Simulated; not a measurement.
# TbKS2, r2SCAN: a self-consistent calculation at fixed positions

Program: an electronic-structure code (development build), plane waves with its own PAW datasets. The cell is a known structure type with other elements put in, at an estimated volume. It was generated, and needn't be a real material.

## Input

Lengths are in Å, energies in eV and positions fractional. Keys for the starting density, mixing and convergence are left out.

```yaml
crystal:
  lattice:
    - [3.951663, 0.0, 0.0]
    - [-1.975831, 3.422246, 0.0]
    - [-1.975831, 1.140749, 7.295245]
  atoms:
    - { symbol: Tb, position: [0.5, 0.5, 0.5] }
    - { symbol: K, position: [0.0, 0.0, 0.0] }
    - { symbol: S, position: [0.23369, 0.76631, 0.70107] }
    - { symbol: S, position: [0.76631, 0.23369, 0.29893] }
kpoints:
  mp_grid: { grid: [5, 5, 3], shift: [0.0, 0.0, 0.5] }
magnetization:
  spin_polarized: false
scf:
  occupations: { method: methfessel_paxton, width: 0.0119 }
hamiltonian:
  pseudopotentials: { kind: paw }
  xc: r2scan
basis:
  ecutwfc: 500
```

## Result

- Free energy: -13313.7215 eV per cell, -3328.4304 eV per atom (its zero depends on the PAW datasets)
- Energy extrapolated to zero smearing: -13313.7215 eV per cell
- Valence electrons: 40
- k-points at the start of the run: 38 (the crystal's symmetry wasn't imposed)
- Spin: not polarised

Electrons near each atom are the smooth valence density's integral over a sphere (radii in Å: Tb 1.40, K 1.40, S 1.32). The spheres may overlap, only waves up to 11 Å⁻¹ are summed, and the values aren't ionic charges.

| Atom | Electrons |
|---|---|
| Tb 1 | 16.79 |
| K 2 | 7.87 |
| S 3 | 5.45 |
| S 4 | 5.45 |

Long-wave Fourier components of the smooth valence density, as its integral over the cell times exp(-iG·r), in electrons:

| h k l | d, Å | Re | Im |
|---|---|---|---|
| 0 0 1 | 7.295 | -12.4 | 0.00 |
| 0 0 2 | 3.648 | 13.1 | 0.00 |
| 0 1 0 | 3.381 | -6.24 | 0.00 |
| 1 0 0 | 3.381 | -6.26 | 0.00 |
| 1 -1 -1 | 3.381 | -6.26 | 0.00 |
| 0 1 1 | 3.266 | 11.6 | 0.00 |
| 1 0 -1 | 3.266 | 11.6 | 0.00 |
| 1 -1 0 | 3.266 | 11.6 | 0.00 |
| 0 1 -1 | 2.901 | 20.8 | 0.00 |
| 1 0 1 | 2.901 | 20.8 | 0.00 |
| 1 -1 -2 | 2.901 | 20.8 | 0.00 |
| 0 1 2 | 2.696 | -3.89 | 0.00 |
| 1 0 -2 | 2.696 | -3.90 | 0.00 |
| 1 -1 1 | 2.696 | -3.90 | 0.00 |

This state isn't known to be the ground state.
